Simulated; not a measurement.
# Cs2Gd4O8, r2SCAN: a self-consistent calculation at fixed positions

Program: an electronic-structure code (development build), plane waves with its own PAW datasets. The cell is a slab in vacuum. It was generated, and needn't be a real material.

## Input

Lengths are in Å, energies in eV and positions fractional. Keys for the starting density, mixing and convergence are left out.

```yaml
crystal:
  lattice:
    - [7.402457, 0.0, 0.0]
    - [-3.633671, -12.056031, 0.0]
    - [0.0, 0.0, 15.19126]
  atoms:
    - { symbol: Cs, position: [0.2368, 0.890443, 0.104524] }
    - { symbol: Cs, position: [0.081055, 0.551015, 0.146919] }
    - { symbol: Gd, position: [0.53893, 0.451106, 0.012362] }
    - { symbol: Gd, position: [0.650917, 0.723954, 0.126466] }
    - { symbol: Gd, position: [0.169429, 0.221699, 0.124322] }
    - { symbol: Gd, position: [0.653508, 0.220179, 0.122571] }
    - { symbol: O, position: [0.340561, 0.101495, 0.062161] }
    - { symbol: O, position: [0.861836, 0.11064, 0.085578] }
    - { symbol: O, position: [0.95943, 0.859781, 0.193508] }
    - { symbol: O, position: [0.829099, 0.609859, 0.073241] }
    - { symbol: O, position: [0.491517, 0.352723, 0.161892] }
    - { symbol: O, position: [0.963553, 0.323095, 0.173267] }
    - { symbol: O, position: [0.498922, 0.859307, 0.188379] }
    - { symbol: O, position: [0.373532, 0.590828, 0.067246] }
kpoints:
  mp_grid: { grid: [3, 2, 1], shift: [0.5, 0.0, 0.0] }
magnetization:
  spin_polarized: false
scf:
  occupations: { method: fermi_dirac }
  lower_state_search: standard
hamiltonian:
  pseudopotentials: { kind: paw }
  xc: r2scan
basis:
  ecutwfc: 500
```

## Result

- Free energy: -53270.1736 eV per cell, -3805.0124 eV per atom (its zero depends on the PAW datasets)
- Energy extrapolated to zero smearing: -53269.8281 eV per cell
- Valence electrons: 138
- k-points at the start of the run: 4
- Spin: not polarised

Electrons near each atom are the smooth valence density's integral over a sphere (radii in Å: Cs 1.40, Gd 1.40, O 0.95). The spheres may overlap, only waves up to 11 Å⁻¹ are summed, and the values aren't ionic charges.

| Atom | Electrons |
|---|---|
| Cs 1 | 6.73 |
| Cs 2 | 6.78 |
| Gd 3 | 15.72 |
| Gd 4 | 15.62 |
| Gd 5 | 15.68 |
| Gd 6 | 15.67 |
| O 7 | 5.50 |
| O 8 | 5.46 |
| O 9 | 5.38 |
| O 10 | 5.53 |
| O 11 | 5.52 |
| O 12 | 5.51 |
| O 13 | 5.40 |
| O 14 | 5.54 |

Long-wave Fourier components of the smooth valence density, as its integral over the cell times exp(-iG·r), in electrons:

| h k l | d, Å | Re | Im |
|---|---|---|---|
| 0 0 1 | 15.191 | 98.1 | -82.7 |
| 0 1 0 | 12.056 | -12.9 | -15.1 |
| 0 1 1 | 9.444 | -20.7 | -13.5 |
| 0 1 -1 | 9.444 | -6.55 | -12.8 |
| 0 0 2 | 7.596 | 15.9 | -102 |
| 1 0 0 | 7.088 | -19.7 | 8.06 |
| 1 -1 0 | 7.065 | 20.5 | -5.91 |
| 0 1 2 | 6.426 | -26.5 | -5.38 |
| 0 1 -2 | 6.426 | -1.51 | -7.37 |
| 1 0 1 | 6.423 | -14.5 | 8.45 |
| 1 0 -1 | 6.423 | -24.6 | 2.50 |
| 1 -1 1 | 6.406 | 21.4 | -13.6 |
| 1 -1 -1 | 6.406 | 16.0 | -2.34 |
| 0 2 0 | 6.028 | -24.2 | -5.21 |

This state isn't known to be the ground state.
